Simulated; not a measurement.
# S6PdTa2, r2SCAN: a self-consistent calculation at fixed positions

Program: an electronic-structure code (development build), plane waves with its own PAW datasets. The cell is disordered. It was generated, and needn't be a real material.

## Input

Lengths are in Å, energies in eV and positions fractional. Keys for the starting density, mixing and convergence are left out.

```yaml
crystal:
  lattice:
    - [5.216346, -0.48754, 1.274742]
    - [0.29031, 6.110039, -0.025122]
    - [0.375112, 0.731576, 5.738955]
  atoms:
    - { symbol: S, position: [0.371462, 0.164376, 0.632974] }
    - { symbol: S, position: [0.529778, 0.789026, 0.578686] }
    - { symbol: Pd, position: [0.412272, 0.937742, 0.167792] }
    - { symbol: S, position: [0.155932, 0.685293, 0.945579] }
    - { symbol: S, position: [0.89462, 0.013849, 0.853435] }
    - { symbol: Ta, position: [0.631362, 0.481935, 0.051507] }
    - { symbol: Ta, position: [0.966812, 0.519984, 0.46223] }
    - { symbol: S, position: [0.935162, 0.034652, 0.415676] }
    - { symbol: S, position: [0.143861, 0.277994, 0.028122] }
kpoints:
  mp_grid: { grid: [4, 3, 4], shift: [0.5, 0.5, 0.0] }
magnetization:
  spin_polarized: false
scf:
  occupations: { method: fermi_dirac, width: 0.0846 }
  lower_state_search: "off"
hamiltonian:
  pseudopotentials: { kind: paw }
  xc: r2scan
basis:
  ecutwfc: 500
```

## Result

- Free energy: -32299.9343 eV per cell, -3588.8816 eV per atom (its zero depends on the PAW datasets)
- Energy extrapolated to zero smearing: -32299.8425 eV per cell
- Valence electrons: 80
- k-points at the start of the run: 24
- Spin: not polarised

Electrons near each atom are the smooth valence density's integral over a sphere (radii in Å: S 1.32, Pd 1.40, Ta 1.40). The spheres may overlap, only waves up to 11 Å⁻¹ are summed, and the values aren't ionic charges.

| Atom | Electrons |
|---|---|
| S 1 | 5.10 |
| S 2 | 5.14 |
| Pd 3 | 17.08 |
| S 4 | 5.23 |
| S 5 | 5.13 |
| Ta 6 | 10.59 |
| Ta 7 | 10.58 |
| S 8 | 5.17 |
| S 9 | 5.26 |

Long-wave Fourier components of the smooth valence density, as its integral over the cell times exp(-iG·r), in electrons:

| h k l | d, Å | Re | Im |
|---|---|---|---|
| 0 1 0 | 6.047 | 4.19 | 4.96 |
| 0 0 1 | 5.499 | 8.00 | -11.5 |
| 1 0 0 | 5.149 | -4.78 | -3.75 |
| 1 0 1 | 4.470 | -14.7 | 3.52 |
| 0 1 1 | 4.396 | 4.91 | -4.15 |
| 1 -1 0 | 4.096 | -11.5 | -5.04 |
| 0 1 -1 | 3.804 | -1.63 | 3.96 |
| 1 1 0 | 3.765 | -9.63 | -15.5 |
| 1 1 1 | 3.671 | -2.24 | -0.25 |
| 1 -1 1 | 3.522 | -1.08 | 7.56 |
| 1 0 -1 | 3.305 | -7.24 | -10.2 |
| 1 -1 -1 | 3.090 | 5.33 | -13.4 |
| 0 2 0 | 3.023 | 18.2 | 4.52 |
| 0 2 1 | 2.827 | 10.7 | -4.38 |

This state isn't known to be the ground state.
